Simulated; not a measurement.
# Cd2B8Os6, LDA: a self-consistent calculation at fixed positions

Program: an electronic-structure code (development build), plane waves with its own PAW datasets. The cell is a known structure type with other elements put in, then strained and with its atoms displaced. It was generated, and needn't be a real material.

## Input

Lengths are in Å, energies in eV and positions fractional. Keys for the starting density, mixing and convergence are left out.

```yaml
crystal:
  lattice:
    - [2.93803, 0.060813, 0.027104]
    - [1.345219, -6.170337, -0.097142]
    - [-0.090799, -0.182165, -10.08585]
  atoms:
    - { symbol: Cd, position: [0.468358, 0.999695, 0.986575], spin: 0.0 }
    - { symbol: Cd, position: [0.516426, 0.018477, 0.486778], spin: 0.0 }
    - { symbol: B, position: [0.098808, 0.702697, 0.877823], spin: 0.0 }
    - { symbol: B, position: [0.888281, 0.271882, 0.386609], spin: 0.0 }
    - { symbol: B, position: [0.825218, 0.333001, 0.11038], spin: 0.0 }
    - { symbol: B, position: [0.087974, 0.696172, 0.616549], spin: 0.0 }
    - { symbol: B, position: [0.33009, 0.23743, 0.732724], spin: 0.0 }
    - { symbol: B, position: [0.648379, 0.723985, 0.238637], spin: 0.0 }
    - { symbol: Os, position: [0.094433, 0.958075, 0.743185], spin: 2.0 }
    - { symbol: Os, position: [0.980842, 0.058384, 0.266723], spin: 2.0 }
    - { symbol: B, position: [0.639617, 0.708941, 0.750675], spin: 0.0 }
    - { symbol: B, position: [0.325869, 0.347731, 0.245471], spin: 0.0 }
    - { symbol: Os, position: [0.252117, 0.575694, 0.391144], spin: 2.0 }
    - { symbol: Os, position: [0.710808, 0.384713, 0.912234], spin: 2.0 }
    - { symbol: Os, position: [0.747932, 0.404644, 0.617132], spin: 2.0 }
    - { symbol: Os, position: [0.206745, 0.590694, 0.09246], spin: 2.0 }
kpoints:
  mp_grid: { grid: [6, 3, 2], shift: [0.5, 0.5, 0.0] }
magnetization:
  spin_polarized: true
scf:
  occupations: { method: fermi_dirac }
hamiltonian:
  pseudopotentials: { kind: paw }
  xc: lda
basis:
  ecutwfc: 420
```

## Result

- Free energy: -84139.4293 eV per cell, -5258.7143 eV per atom (its zero depends on the PAW datasets)
- Energy extrapolated to zero smearing: -84139.3338 eV per cell
- Valence electrons: 160
- k-points at the start of the run: 18
- Spin: collinear, with every site's spin moment under 0.01 μB

Electrons near each atom are the smooth valence density's integral over a sphere (radii in Å: Cd 1.40, B 1.15, Os 1.40). The spheres may overlap, only waves up to 11 Å⁻¹ are summed, and the values aren't ionic charges.

| Atom | Electrons |
|---|---|
| Cd 1 | 18.91 |
| Cd 2 | 19.06 |
| B 3 | 3.05 |
| B 4 | 3.42 |
| B 5 | 3.29 |
| B 6 | 2.94 |
| B 7 | 3.22 |
| B 8 | 2.82 |
| Os 9 | 15.53 |
| Os 10 | 15.34 |
| B 11 | 3.30 |
| B 12 | 3.26 |
| Os 13 | 15.05 |
| Os 14 | 15.05 |
| Os 15 | 15.12 |
| Os 16 | 15.34 |

Long-wave Fourier components of the smooth valence density, as its integral over the cell times exp(-iG·r), in electrons:

| h k l | d, Å | Re | Im |
|---|---|---|---|
| 0 0 1 | 10.080 | 0.31 | 0.50 |
| 0 1 0 | 6.194 | 10.9 | -6.20 |
| 0 1 1 | 5.362 | 0.65 | 5.01 |
| 0 1 -1 | 5.196 | -6.44 | -0.55 |
| 0 0 2 | 5.040 | 15.1 | 5.91 |
| 0 1 2 | 3.979 | 2.41 | 6.08 |
| 0 1 -2 | 3.843 | -1.77 | -9.68 |
| 0 0 3 | 3.360 | 12.7 | -1.39 |
| 0 2 0 | 3.097 | 47.2 | -2.88 |
| 0 1 3 | 2.998 | 17.2 | -1.00 |
| 0 2 1 | 2.990 | -29.4 | 2.20 |
| 0 2 -1 | 2.931 | 23.7 | 6.86 |
| 0 1 -3 | 2.911 | -20.9 | -2.23 |
| 1 0 0 | 2.883 | -9.10 | -4.77 |

This state isn't known to be the ground state.
